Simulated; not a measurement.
# Sn2Tm2Pd4, PBE: a self-consistent calculation at fixed positions

Program: an electronic-structure code (development build), plane waves with its own PAW datasets. The cell is strained, with displaced atoms. It was generated, and needn't be a real material.

## Input

Lengths are in Å, energies in eV and positions fractional. Keys for the starting density, mixing and convergence are left out.

```yaml
crystal:
  lattice:
    - [-3.396399, 0.010206, 3.36063]
    - [3.396249, 0.10737, 3.36048]
    - [0.097164, 6.627847, 0.117577]
  atoms:
    - { symbol: Sn, position: [0.053168, 0.980549, 0.987932] }
    - { symbol: Sn, position: [0.486893, 0.485129, 0.54104] }
    - { symbol: Tm, position: [0.018931, 0.024413, 0.511285] }
    - { symbol: Tm, position: [0.509222, 0.575792, 0.98522] }
    - { symbol: Pd, position: [0.975494, 0.44897, 0.230569] }
    - { symbol: Pd, position: [0.537965, 0.028659, 0.773157] }
    - { symbol: Pd, position: [0.959113, 0.540665, 0.723748] }
    - { symbol: Pd, position: [0.508003, 0.008761, 0.267855] }
kpoints:
  mp_grid: { grid: [4, 4, 3], shift: [0.0, 0.0, 0.5] }
magnetization:
  spin_polarized: false
scf:
  occupations: { method: fermi_dirac }
  lower_state_search: "off"
hamiltonian:
  pseudopotentials: { kind: paw }
  xc: pbe
basis:
  ecutwfc: 420
```

## Result

- Free energy: -65767.1124 eV per cell, -8220.8891 eV per atom (its zero depends on the PAW datasets)
- Energy extrapolated to zero smearing: -65766.6881 eV per cell
- Valence electrons: 146
- k-points at the start of the run: 26
- Spin: not polarised

Electrons near each atom are the smooth valence density's integral over a sphere (radii in Å: Sn 1.40, Tm 1.40, Pd 1.40). The spheres may overlap, only waves up to 11 Å⁻¹ are summed, and the values aren't ionic charges.

| Atom | Electrons |
|---|---|
| Sn 1 | 12.36 |
| Sn 2 | 12.38 |
| Tm 3 | 21.09 |
| Tm 4 | 21.15 |
| Pd 5 | 17.25 |
| Pd 6 | 17.50 |
| Pd 7 | 17.48 |
| Pd 8 | 17.25 |

Long-wave Fourier components of the smooth valence density, as its integral over the cell times exp(-iG·r), in electrons:

| h k l | d, Å | Re | Im |
|---|---|---|---|
| 0 0 1 | 6.623 | 0.18 | 7.29 |
| 1 0 0 | 4.778 | -0.90 | 4.76 |
| 0 1 0 | 4.774 | 2.88 | 1.76 |
| 0 1 1 | 3.959 | -19.9 | 9.29 |
| 1 0 1 | 3.883 | -21.1 | -1.33 |
| 1 0 -1 | 3.866 | -14.3 | 2.94 |
| 0 1 -1 | 3.792 | -6.77 | 13.9 |
| 1 -1 0 | 3.395 | 0.09 | -0.10 |
| 1 1 0 | 3.359 | -0.04 | -12.7 |
| 0 0 2 | 3.311 | 0.93 | -3.02 |
| 1 -1 -1 | 3.058 | -8.76 | -3.03 |
| 1 1 1 | 3.039 | -9.07 | -2.20 |
| 1 -1 1 | 2.986 | 4.42 | 10.2 |
| 1 1 -1 | 2.954 | 6.84 | -11.6 |

This state isn't known to be the ground state.
